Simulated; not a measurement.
# SbNCa3Cl2Ba2H2, a composed functional: a self-consistent calculation at fixed positions

Program: an electronic-structure code (development build), plane waves with its own PAW datasets. The cell is a stack of two films. It was generated, and needn't be a real material.

## Input

Lengths are in Å, energies in eV and positions fractional. Keys for the starting density, mixing and convergence are left out.

```yaml
crystal:
  lattice:
    - [4.643876, 0.029002, 0.023628]
    - [-0.029002, -4.589544, -0.013937]
    - [0.065586, 0.038686, 12.754693]
  atoms:
    - { symbol: Sb, position: [0.021629, 0.549923, 0.302246] }
    - { symbol: "N", position: [0.560535, 0.971341, 0.10714] }
    - { symbol: Ca, position: [0.965494, 0.507937, 0.134262] }
    - { symbol: Ca, position: [0.03461, 0.013365, 0.302564] }
    - { symbol: Ca, position: [0.487441, 0.493529, 0.304702] }
    - { symbol: Cl, position: [0.936544, 0.613067, 0.53342] }
    - { symbol: Cl, position: [0.446305, 0.116588, 0.902653] }
    - { symbol: Ba, position: [0.894693, 0.607213, 0.820599] }
    - { symbol: Ba, position: [0.394258, 0.164217, 0.623631] }
    - { symbol: H, position: [0.922828, 0.167467, 0.729617] }
    - { symbol: H, position: [0.463601, 0.629192, 0.703805] }
kpoints:
  mp_grid: { grid: [4, 4, 2], shift: [0.0, 0.0, 0.5] }
magnetization:
  spin_polarized: false
scf:
  occupations: { method: fermi_dirac }
  lower_state_search: "off"
hamiltonian:
  pseudopotentials: { kind: paw }
  xc: { exchange: slater, correlation: pbe }
total_charge: 2
basis:
  ecutwfc: 420
```

## Result

- Free energy: -25418.0530 eV per cell, -2310.7321 eV per atom (its zero depends on the PAW datasets)
- Energy extrapolated to zero smearing: -25417.9132 eV per cell
- Valence electrons: 84
- k-points at the start of the run: 16
- Spin: not polarised

Electrons near each atom are the smooth valence density's integral over a sphere (radii in Å: Sb 1.40, N 1.02, Ca 1.40, Cl 1.28, Ba 1.40, H 0.66). The spheres may overlap, only waves up to 11 Å⁻¹ are summed, and the values aren't ionic charges.

| Atom | Electrons |
|---|---|
| Sb 1 | 14.43 |
| N 2 | 4.11 |
| Ca 3 | 8.84 |
| Ca 4 | 9.27 |
| Ca 5 | 9.16 |
| Cl 6 | 6.03 |
| Cl 7 | 5.98 |
| Ba 8 | 7.27 |
| Ba 9 | 7.28 |
| H 10 | 0.57 |
| H 11 | 0.56 |

Long-wave Fourier components of the smooth valence density, as its integral over the cell times exp(-iG·r), in electrons:

| h k l | d, Å | Re | Im |
|---|---|---|---|
| 0 0 1 | 12.754 | -4.86 | -19.8 |
| 0 0 2 | 6.377 | -22.6 | 6.29 |
| 1 0 0 | 4.643 | 14.7 | -0.12 |
| 0 1 0 | 4.589 | -16.3 | 2.31 |
| 1 0 1 | 4.378 | -7.13 | -10.5 |
| 1 0 -1 | 4.349 | -3.60 | 18.6 |
| 0 1 -1 | 4.326 | 0.32 | -13.7 |
| 0 1 1 | 4.310 | 10.2 | 11.2 |
| 0 0 3 | 4.251 | 7.98 | 15.5 |
| 1 0 2 | 3.772 | -8.41 | 6.54 |
| 1 0 -2 | 3.736 | -11.9 | -2.94 |
| 0 1 -2 | 3.736 | 12.9 | 2.25 |
| 0 1 2 | 3.714 | 7.33 | -6.11 |
| 1 -1 0 | 3.285 | -9.84 | -15.1 |

This state isn't known to be the ground state.
